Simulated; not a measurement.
# RhF6Zn, RPBE +U: a self-consistent calculation at fixed positions

Program: an electronic-structure code (development build), plane waves with its own PAW datasets. The cell is a known structure type with other elements put in, then strained and with its atoms displaced. It was generated, and needn't be a real material.

## Input

Lengths are in Å, energies in eV and positions fractional. Keys for the starting density, mixing and convergence are left out.

```yaml
crystal:
  lattice:
    - [2.504335, 4.358367, 0.096452]
    - [-2.499002, 4.355288, 0.024937]
    - [0.064377, -2.839722, 4.393664]
  atoms:
    - { symbol: Rh, position: [0.003788, 0.985887, 0.994587] }
    - { symbol: F, position: [0.244361, 0.640272, 0.736088] }
    - { symbol: F, position: [0.872717, 0.22434, 0.747946] }
    - { symbol: F, position: [0.638573, 0.869073, 0.741363] }
    - { symbol: F, position: [0.773228, 0.340803, 0.25028] }
    - { symbol: F, position: [0.14136, 0.753015, 0.262109] }
    - { symbol: F, position: [0.360327, 0.129629, 0.257314] }
    - { symbol: Zn, position: [0.496316, 0.507764, 0.505391] }
kpoints:
  mp_grid: { grid: [4, 5, 4], shift: [0.5, 0.5, 0.0] }
magnetization:
  spin_polarized: true
scf:
  occupations: { method: fermi_dirac }
hamiltonian:
  pseudopotentials: { kind: paw }
  xc: rpbe
  hubbard:
    projectors: all-electron-ortho-atomic
    sites: [{ species: Rh, l: d, u_eff: 3.47 }]
    double_counting: amf
basis:
  ecutwfc: 420
```

## Result

- Free energy: -14595.4908 eV per cell, -1824.4364 eV per atom (its zero depends on the PAW datasets)
- Energy extrapolated to zero smearing: -14595.4891 eV per cell
- Valence electrons: 71
- k-points at the start of the run: 40
- Spin: collinear
- Total spin moment of the cell: about 1.0 μB

Electrons near each atom are the smooth valence density's integral over a sphere (radii in Å: Rh 1.40, F 0.96, Zn 1.40). The spheres may overlap, only waves up to 11 Å⁻¹ are summed, and the values aren't ionic charges. The spin moments are the program's own, from other spheres that don't overlap.

| Atom | Electrons | Spin moment, μB |
|---|---|---|
| Rh 1 | 17.27 | 0.51 |
| F 2 | 6.83 | 0.06 |
| F 3 | 6.78 | 0.06 |
| F 4 | 6.77 | 0.03 |
| F 5 | 6.80 | 0.06 |
| F 6 | 6.78 | 0.05 |
| F 7 | 6.75 | 0.03 |
| Zn 8 | 12.31 | 0.01 |

Eigenvalues of the Hubbard occupation matrices (spin up; spin down):

- Rh 1 4d: 0.39 0.39 0.99 0.99 0.99; 0.32 0.39 0.40 0.99 0.99

Long-wave Fourier components of the smooth valence density, as its integral over the cell times exp(-iG·r), in electrons:

| h k l | d, Å | Re | Im |
|---|---|---|---|
| 0 0 1 | 4.431 | 1.59 | 0.74 |
| 1 0 0 | 4.173 | 4.51 | -1.00 |
| 0 1 0 | 4.109 | 5.39 | 1.26 |
| 1 1 -1 | 4.104 | 4.33 | -0.45 |
| 1 1 0 | 3.692 | 27.5 | 0.75 |
| 0 1 -1 | 3.651 | 27.3 | -0.54 |
| 1 0 -1 | 3.569 | 26.8 | 0.89 |
| 1 0 1 | 2.690 | 12.1 | 0.43 |
| 0 1 1 | 2.624 | 11.4 | 0.01 |
| 1 1 -2 | 2.607 | 11.3 | 0.26 |
| 2 1 -1 | 2.512 | 2.83 | 0.93 |
| 1 2 -1 | 2.510 | 4.44 | -0.31 |
| 1 -1 0 | 2.501 | 2.56 | 1.30 |
| 1 1 1 | 2.299 | -0.42 | 0.91 |

This state isn't known to be the ground state.
